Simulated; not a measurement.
# C3H5Cl, r2SCANh: a self-consistent calculation at fixed positions

Program: an electronic-structure code (development build), plane waves with its own PAW datasets. The system is an isolated atom, molecule or cluster in a periodic box.

## Input

Lengths are in Å, energies in eV and positions fractional. Keys for the starting density, mixing and convergence are left out.

```yaml
crystal:
  lattice:
    - [11.443166, 0.0, 0.0]
    - [0.0, 12.479268, 0.0]
    - [0.0, 0.0, 11.725112]
  atoms:
    - { symbol: C, position: [0.458407389, 0.493854692, 0.495361312] }
    - { symbol: C, position: [0.465863332, 0.583482397, 0.417802246] }
    - { symbol: C, position: [0.556226788, 0.449956899, 0.548280652] }
    - { symbol: H, position: [0.368993515, 0.458251282, 0.517624534] }
    - { symbol: H, position: [0.531593277, 0.574242214, 0.360120569] }
    - { symbol: H, position: [0.483692419, 0.661642487, 0.468948993] }
    - { symbol: H, position: [0.381829437, 0.596622087, 0.36552347] }
    - { symbol: Cl, position: [0.545175161, 0.338357513, 0.639879431] }
    - { symbol: H, position: [0.631006485, 0.479613857, 0.529119454] }
kpoints:
  mp_grid: { grid: [1, 1, 1], shift: [0, 0, 0] }
magnetization:
  spin_polarized: false
scf:
  occupations: { method: fermi_dirac }
hamiltonian:
  pseudopotentials: { kind: paw }
  xc: r2scanh
basis:
  ecutwfc: 500
```

## Result

- Free energy: -1917.8692 eV per cell, -213.0966 eV per atom (its zero depends on the PAW datasets)
- Valence electrons: 24
- k-points at the start of the run: 1
- Spin: not polarised

Electrons near each atom are the smooth valence density's integral over a sphere (radii in Å: C 1.06, H 0.66, Cl 1.28). The spheres may overlap, only waves up to 11 Å⁻¹ are summed, and the values aren't ionic charges.

| Atom | Electrons |
|---|---|
| C 1 | 4.54 |
| C 2 | 4.70 |
| C 3 | 4.51 |
| H 4 | 0.81 |
| H 5 | 0.98 |
| H 6 | 0.79 |
| H 7 | 0.81 |
| Cl 8 | 6.34 |
| H 9 | 1.06 |

Long-wave Fourier components of the smooth valence density, as its integral over the cell times exp(-iG·r), in electrons:

| h k l | d, Å | Re | Im |
|---|---|---|---|
| 0 1 0 | 12.479 | -18.5 | -3.80 |
| 0 0 1 | 11.725 | -19.2 | 3.00 |
| 1 0 0 | 11.443 | -21.5 | 0.83 |
| 0 1 1 | 8.545 | 21.8 | 1.13 |
| 0 1 -1 | 8.545 | 8.96 | 3.09 |
| 1 1 0 | 8.434 | 19.0 | 3.22 |
| 1 -1 0 | 8.434 | 13.9 | -3.46 |
| 1 0 1 | 8.189 | 14.6 | -2.99 |
| 1 0 -1 | 8.189 | 19.8 | 2.38 |
| 1 1 1 | 6.847 | -19.6 | -0.21 |
| 1 1 -1 | 6.847 | -11.4 | -3.58 |
| 1 -1 1 | 6.847 | -4.37 | 1.70 |
| 1 -1 -1 | 6.847 | -19.4 | 1.71 |
| 0 2 0 | 6.240 | 7.44 | 2.98 |

This state isn't known to be the ground state.
